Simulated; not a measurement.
# Cd4Y2SbNi2Cl, a composed functional: a self-consistent calculation at fixed positions

Program: an electronic-structure code (development build), plane waves with its own PAW datasets. The cell is a stack of two films. It was generated, and needn't be a real material.

## Input

Lengths are in Å, energies in eV and positions fractional. Keys for the starting density, mixing and convergence are left out.

```yaml
crystal:
  lattice:
    - [5.25965, -0.005508, -0.006833]
    - [-0.988494, -4.501164, 0.002728]
    - [-0.013049, -0.003218, 10.035098]
  atoms:
    - { symbol: Cd, position: [0.656857, 0.142566, 0.191399] }
    - { symbol: Cd, position: [0.238056, 0.942465, 0.50967] }
    - { symbol: Cd, position: [0.426651, 0.541094, 0.115623] }
    - { symbol: Cd, position: [0.028243, 0.326391, 0.416711] }
    - { symbol: "Y", position: [0.045466, 0.833825, 0.150989] }
    - { symbol: "Y", position: [0.644511, 0.647525, 0.463513] }
    - { symbol: Sb, position: [0.76707, 0.709924, 0.869393] }
    - { symbol: Ni, position: [0.24417, 0.706146, 0.738047] }
    - { symbol: Ni, position: [0.750023, 0.215827, 0.732635] }
    - { symbol: Cl, position: [0.254666, 0.225561, 0.878643] }
kpoints:
  mp_grid: { grid: [4, 4, 2], shift: [0.0, 0.0, 0.0] }
magnetization:
  spin_polarized: false
scf:
  occupations: { method: fermi_dirac }
  lower_state_search: "off"
hamiltonian:
  pseudopotentials: { kind: paw }
  xc:
    exchange: { pbe: { weight: 1.0, kappa: 0.783, mu: 0.2343 } }
    correlation: pbe
basis:
  ecutwfc: 420
```

## Result

- Free energy: -60044.4667 eV per cell, -6004.4467 eV per atom (its zero depends on the PAW datasets)
- Energy extrapolated to zero smearing: -60044.3179 eV per cell
- Valence electrons: 160
- k-points at the start of the run: 20
- Spin: not polarised

Electrons near each atom are the smooth valence density's integral over a sphere (radii in Å: Cd 1.40, Y 1.40, Sb 1.40, Ni 1.38, Cl 1.28). The spheres may overlap, only waves up to 11 Å⁻¹ are summed, and the values aren't ionic charges.

| Atom | Electrons |
|---|---|
| Cd 1 | 18.92 |
| Cd 2 | 18.97 |
| Cd 3 | 18.94 |
| Cd 4 | 18.94 |
| Y 5 | 8.92 |
| Y 6 | 8.81 |
| Sb 7 | 13.05 |
| Ni 8 | 17.17 |
| Ni 9 | 17.15 |
| Cl 10 | 6.14 |

Long-wave Fourier components of the smooth valence density, as its integral over the cell times exp(-iG·r), in electrons:

| h k l | d, Å | Re | Im |
|---|---|---|---|
| 0 0 1 | 10.035 | -7.29 | 0.20 |
| 1 0 0 | 5.138 | -2.10 | -2.78 |
| 0 0 2 | 5.018 | -12.9 | -8.21 |
| 1 0 -1 | 4.578 | -22.7 | 8.28 |
| 1 0 1 | 4.569 | -18.0 | 22.0 |
| 0 1 0 | 4.502 | -1.52 | 0.74 |
| 0 1 1 | 4.109 | -26.0 | 8.80 |
| 0 1 -1 | 4.107 | 2.70 | 6.34 |
| 1 -1 0 | 3.814 | -19.6 | 7.43 |
| 1 0 -2 | 3.594 | 13.5 | -47.0 |
| 1 0 2 | 3.586 | 0.63 | 3.11 |
| 1 -1 -1 | 3.568 | 10.6 | 15.4 |
| 1 -1 1 | 3.562 | 25.5 | -10.3 |
| 0 1 2 | 3.352 | 3.01 | 3.40 |

This state isn't known to be the ground state.
